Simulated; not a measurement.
# In3As4Li4, r2SCAN: a self-consistent calculation at fixed positions

Program: an electronic-structure code (development build), plane waves with its own PAW datasets. The cell is a known structure type with other elements put in, then strained and with its atoms displaced. It was generated, and needn't be a real material.

## Input

Lengths are in Å, energies in eV and positions fractional. Keys for the starting density, mixing and convergence are left out.

```yaml
crystal:
  lattice:
    - [0.186878, 6.750991, -0.029686]
    - [4.464207, 0.122529, 0.080559]
    - [2.191578, 3.469127, -7.070286]
  atoms:
    - { symbol: In, position: [0.991513, 0.965915, 0.001687] }
    - { symbol: In, position: [0.626909, 0.118341, 0.746166] }
    - { symbol: In, position: [0.355261, 0.865923, 0.256106] }
    - { symbol: As, position: [0.684639, 0.496968, 0.991221] }
    - { symbol: As, position: [0.31373, 0.509486, 0.00067] }
    - { symbol: As, position: [0.221313, 0.22577, 0.574575] }
    - { symbol: As, position: [0.796959, 0.771256, 0.417406] }
    - { symbol: Li, position: [0.644302, 0.325805, 0.357523] }
    - { symbol: Li, position: [0.036245, 0.307807, 0.376897] }
    - { symbol: Li, position: [0.39018, 0.72197, 0.627808] }
    - { symbol: Li, position: [0.9702, 0.689062, 0.641131] }
kpoints:
  mp_grid: { grid: [3, 4, 3], shift: [0.0, 0.5, 0.0] }
magnetization:
  spin_polarized: false
scf:
  occupations: { method: fermi_dirac }
  lower_state_search: "off"
hamiltonian:
  pseudopotentials: { kind: paw }
  xc: r2scan
basis:
  ecutwfc: 500
```

## Result

- Free energy: -37117.8794 eV per cell, -3374.3527 eV per atom (its zero depends on the PAW datasets)
- Energy extrapolated to zero smearing: -37117.8115 eV per cell
- Valence electrons: 111
- k-points at the start of the run: 18
- Spin: not polarised

Electrons near each atom are the smooth valence density's integral over a sphere (radii in Å: In 1.40, As 1.40, Li 1.40). The spheres may overlap, only waves up to 11 Å⁻¹ are summed, and the values aren't ionic charges.

| Atom | Electrons |
|---|---|
| In 1 | 11.28 |
| In 2 | 11.32 |
| In 3 | 11.31 |
| As 4 | 14.05 |
| As 5 | 14.04 |
| As 6 | 14.08 |
| As 7 | 14.10 |
| Li 8 | 2.81 |
| Li 9 | 2.94 |
| Li 10 | 2.86 |
| Li 11 | 2.87 |

Long-wave Fourier components of the smooth valence density, as its integral over the cell times exp(-iG·r), in electrons:

| h k l | d, Å | Re | Im |
|---|---|---|---|
| 0 0 1 | 7.092 | 6.89 | 0.01 |
| 1 0 1 | 6.115 | -8.70 | -0.88 |
| 1 0 0 | 6.065 | -6.27 | -0.36 |
| 0 1 0 | 4.298 | -0.88 | 3.43 |
| 0 1 1 | 4.207 | 2.65 | 2.96 |
| 1 0 2 | 3.890 | -6.61 | 0.34 |
| 1 0 -1 | 3.852 | -3.45 | 2.89 |
| 1 1 1 | 3.817 | 22.3 | 0.42 |
| 1 -1 0 | 3.627 | 19.2 | -2.87 |
| 0 0 2 | 3.546 | 25.0 | 1.82 |
| 1 1 0 | 3.398 | -0.41 | 2.25 |
| 2 0 1 | 3.372 | 25.0 | 0.91 |
| 1 1 2 | 3.325 | 1.71 | 2.22 |
| 0 1 -1 | 3.305 | -31.0 | 1.86 |

This state isn't known to be the ground state.
